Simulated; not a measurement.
# Pt3, a composed functional: a self-consistent calculation at fixed positions

Program: an electronic-structure code (development build), plane waves with its own PAW datasets. The cell is a crystal's, with a point defect. It was generated, and needn't be a real material.

## Input

Lengths are in Å, energies in eV and positions fractional. Keys for the starting density, mixing and convergence are left out.

```yaml
crystal:
  lattice:
    - [4.076379, 0.124389, -0.094644]
    - [0.124389, 4.187451, 0.003827]
    - [-0.094644, 0.003827, 4.140165]
  atoms:
    - { symbol: Pt, position: [0.981882, 0.573583, 0.541117] }
    - { symbol: Pt, position: [0.509369, 0.993091, 0.421245] }
    - { symbol: Pt, position: [0.55927, 0.506215, 0.077618] }
kpoints:
  mp_grid: { grid: [5, 4, 4], shift: [0.5, 0.0, 0.5] }
magnetization:
  spin_polarized: false
scf:
  occupations: { method: fermi_dirac }
  lower_state_search: "off"
hamiltonian:
  pseudopotentials: { kind: paw }
  xc: { exchange: { rpbe: 0.34, rpw86: 0.66 }, correlation: pbe }
basis:
  ecutwfc: 420
```

## Result

- Free energy: -37735.7384 eV per cell, -12578.5795 eV per atom (its zero depends on the PAW datasets)
- Energy extrapolated to zero smearing: -37735.6567 eV per cell
- Valence electrons: 54
- k-points at the start of the run: 40
- Spin: not polarised

Electrons near each atom are the smooth valence density's integral over a sphere (radii in Å: Pt 1.40). The spheres may overlap, only waves up to 11 Å⁻¹ are summed, and the values aren't ionic charges.

| Atom | Electrons |
|---|---|
| Pt 1 | 16.74 |
| Pt 2 | 16.81 |
| Pt 3 | 16.83 |

Long-wave Fourier components of the smooth valence density, as its integral over the cell times exp(-iG·r), in electrons:

| h k l | d, Å | Re | Im |
|---|---|---|---|
| 0 1 0 | 4.182 | -12.2 | 7.23 |
| 0 0 1 | 4.137 | -13.0 | -9.37 |
| 1 0 0 | 4.068 | -12.5 | 7.22 |
| 1 1 0 | 3.008 | -11.0 | -0.53 |
| 1 0 -1 | 2.970 | -11.5 | -10.8 |
| 0 1 1 | 2.947 | -10.3 | -7.07 |
| 0 1 -1 | 2.935 | -8.67 | -2.20 |
| 1 0 1 | 2.836 | -7.49 | 13.5 |
| 1 -1 0 | 2.832 | -9.05 | -7.84 |
| 1 1 -1 | 2.470 | 24.9 | -4.38 |
| 1 1 1 | 2.397 | 19.6 | -7.51 |
| 1 -1 -1 | 2.376 | 20.6 | 2.72 |
| 1 -1 1 | 2.300 | 20.3 | -0.24 |
| 0 2 0 | 2.091 | 18.0 | -5.38 |

This state isn't known to be the ground state.
